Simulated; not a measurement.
# Sb2K6, a composed functional: a self-consistent calculation at fixed positions

Program: an electronic-structure code (development build), plane waves with its own PAW datasets. The cell is a known structure type with other elements put in, at an estimated volume. It was generated, and needn't be a real material.

## Input

Lengths are in Å, energies in eV and positions fractional. Keys for the starting density, mixing and convergence are left out.

```yaml
crystal:
  lattice:
    - [6.013985, 0.0, 0.0]
    - [-3.006993, 5.208268, 0.0]
    - [0.0, 0.0, 10.6235]
  atoms:
    - { symbol: Sb, position: [0.3333, 0.6667, 0.25] }
    - { symbol: Sb, position: [0.6666, 0.3333, 0.75] }
    - { symbol: K, position: [0.0, 0.0, 0.25] }
    - { symbol: K, position: [0.0, 0.0, 0.75] }
    - { symbol: K, position: [0.3333, 0.6667, 0.583] }
    - { symbol: K, position: [0.6666, 0.3333, 0.083] }
    - { symbol: K, position: [0.3333, 0.6667, 0.917] }
    - { symbol: K, position: [0.6667, 0.3334, 0.417] }
kpoints:
  mp_grid: { grid: [2, 2, 1], shift: [0, 0, 0] }
magnetization:
  spin_polarized: false
scf:
  occupations: { method: fermi_dirac }
hamiltonian:
  pseudopotentials: { kind: paw }
  xc:
    exchange: hjs_pbesol
    correlation: pbesol
    exx: { coeff: 0.326, omega: 0.245 }
basis:
  ecutwfc: 420
```

## Result

The hybrid ran on the mesh above. Its free energy and density were then corrected to a 4×4×2 mesh, by adding the change that a PBEsol run showed between the two meshes.

- Free energy: -22037.8919 eV per cell, -2754.7365 eV per atom (its zero depends on the PAW datasets)
- Valence electrons: 84
- k-points at the start of the run: 4
- Spin: not polarised

Electrons near each atom are the smooth valence density's integral over a sphere (radii in Å: Sb 1.40, K 1.40). The spheres may overlap, only waves up to 11 Å⁻¹ are summed, and the values aren't ionic charges.

| Atom | Electrons |
|---|---|
| Sb 1 | 13.10 |
| Sb 2 | 13.10 |
| K 3 | 7.85 |
| K 4 | 7.85 |
| K 5 | 7.83 |
| K 6 | 7.83 |
| K 7 | 7.83 |
| K 8 | 7.83 |

Long-wave Fourier components of the smooth valence density, as its integral over the cell times exp(-iG·r), in electrons:

| h k l | d, Å | Re | Im |
|---|---|---|---|
| 0 0 2 | 5.312 | -25.6 | 0.00 |
| 0 1 0 | 5.208 | -12.8 | 0.00 |
| 1 -1 0 | 5.208 | -12.8 | -0.01 |
| 1 0 0 | 5.208 | -12.8 | -0.01 |
| 0 1 1 | 4.676 | 9.27 | 0.00 |
| 0 1 -1 | 4.676 | -9.25 | 0.00 |
| 1 -1 1 | 4.676 | 9.25 | 0.00 |
| 1 -1 -1 | 4.676 | -9.25 | 0.00 |
| 1 0 1 | 4.676 | -9.26 | -0.01 |
| 1 0 -1 | 4.676 | 9.25 | 0.00 |
| 0 1 2 | 3.719 | -7.51 | 0.00 |
| 0 1 -2 | 3.719 | -7.51 | 0.00 |
| 1 -1 2 | 3.719 | -7.51 | 0.00 |
| 1 -1 -2 | 3.719 | -7.51 | 0.00 |

This state isn't known to be the ground state.
